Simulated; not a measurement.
# O8Ni2Mn4, PBE +U: a self-consistent calculation at fixed positions

Program: an electronic-structure code (development build), plane waves with its own PAW datasets. The cell is strained, with displaced atoms. It was generated, and needn't be a real material.

## Input

Lengths are in Å, energies in eV and positions fractional. Keys for the starting density, mixing and convergence are left out.

```yaml
crystal:
  lattice:
    - [-0.02317, 4.210106, 4.246151]
    - [4.271282, -0.033572, 4.256553]
    - [4.244283, 4.193511, -0.006574]
  atoms:
    - { symbol: O, position: [0.388335, 0.414063, 0.372206] }
    - { symbol: O, position: [0.422132, 0.872895, 0.865839] }
    - { symbol: O, position: [0.390174, 0.398357, 0.848044] }
    - { symbol: O, position: [0.888323, 0.395799, 0.848942] }
    - { symbol: O, position: [0.846954, 0.382902, 0.403347] }
    - { symbol: O, position: [0.837409, 0.849567, 0.88962] }
    - { symbol: O, position: [0.388024, 0.874201, 0.370026] }
    - { symbol: O, position: [0.869243, 0.868347, 0.400531] }
    - { symbol: Ni, position: [0.974785, 0.026207, 0.980129], spin: 2.0 }
    - { symbol: Ni, position: [0.239146, 0.25886, 0.234332], spin: -2.0 }
    - { symbol: Mn, position: [0.639613, 0.604048, 0.598857], spin: 4.5 }
    - { symbol: Mn, position: [0.144959, 0.586469, 0.628082], spin: -4.5 }
    - { symbol: Mn, position: [0.611325, 0.634923, 0.116453], spin: 4.5 }
    - { symbol: Mn, position: [0.608361, 0.117235, 0.629099], spin: -4.5 }
kpoints:
  mp_grid: { grid: [4, 4, 4], shift: [0.0, 0.5, 0.5] }
magnetization:
  spin_polarized: true
scf:
  occupations: { method: fermi_dirac }
hamiltonian:
  pseudopotentials: { kind: paw }
  xc: pbe
  hubbard:
    projectors: all-electron-ortho-atomic
    sites: [{ species: Mn, l: d, u_eff: 2.37 }]
basis:
  ecutwfc: 420
```

## Result

- Free energy: -31807.4721 eV per cell, -2271.9623 eV per atom (its zero depends on the PAW datasets)
- Energy extrapolated to zero smearing: -31807.3610 eV per cell
- Valence electrons: 144
- k-points at the start of the run: 32
- Spin: collinear
- Total spin moment of the cell: about -12.0 μB

Electrons near each atom are the smooth valence density's integral over a sphere (radii in Å: O 0.95, Ni 1.38, Mn 1.40). The spheres may overlap, only waves up to 11 Å⁻¹ are summed, and the values aren't ionic charges. The spin moments are the program's own, from other spheres that don't overlap.

| Atom | Electrons | Spin moment, μB |
|---|---|---|
| O 1 | 5.76 | 0.05 |
| O 2 | 5.72 | 0.09 |
| O 3 | 5.73 | 0.08 |
| O 4 | 5.73 | 0.11 |
| O 5 | 5.74 | 0.09 |
| O 6 | 5.69 | 0.13 |
| O 7 | 5.64 | 0.12 |
| O 8 | 5.62 | 0.15 |
| Ni 9 | 17.65 | 1.37 |
| Ni 10 | 17.79 | 1.37 |
| Mn 11 | 15.08 | -3.14 |
| Mn 12 | 14.96 | -3.31 |
| Mn 13 | 15.17 | -3.20 |
| Mn 14 | 14.86 | -3.34 |

Long-wave Fourier components of the smooth valence density, as its integral over the cell times exp(-iG·r), in electrons:

| h k l | d, Å | Re | Im |
|---|---|---|---|
| 0 1 0 | 4.932 | -7.90 | 0.00 |
| 1 0 0 | 4.916 | -6.55 | 6.05 |
| 0 0 1 | 4.890 | -3.32 | 5.57 |
| 1 1 1 | 4.880 | -6.18 | -4.08 |
| 0 1 1 | 4.269 | 7.53 | -0.78 |
| 1 1 0 | 4.255 | -4.27 | -0.94 |
| 1 0 1 | 4.218 | -0.59 | 1.68 |
| 1 -1 0 | 3.018 | 26.8 | 10.2 |
| 1 2 1 | 3.015 | 28.1 | -2.71 |
| 1 0 -1 | 3.012 | 27.0 | -0.78 |
| 0 1 -1 | 3.002 | 26.2 | -0.92 |
| 2 1 1 | 2.990 | 27.3 | 8.21 |
| 1 1 2 | 2.983 | 27.1 | 2.51 |
| 0 2 1 | 2.581 | 14.9 | 26.4 |

This state isn't known to be the ground state.
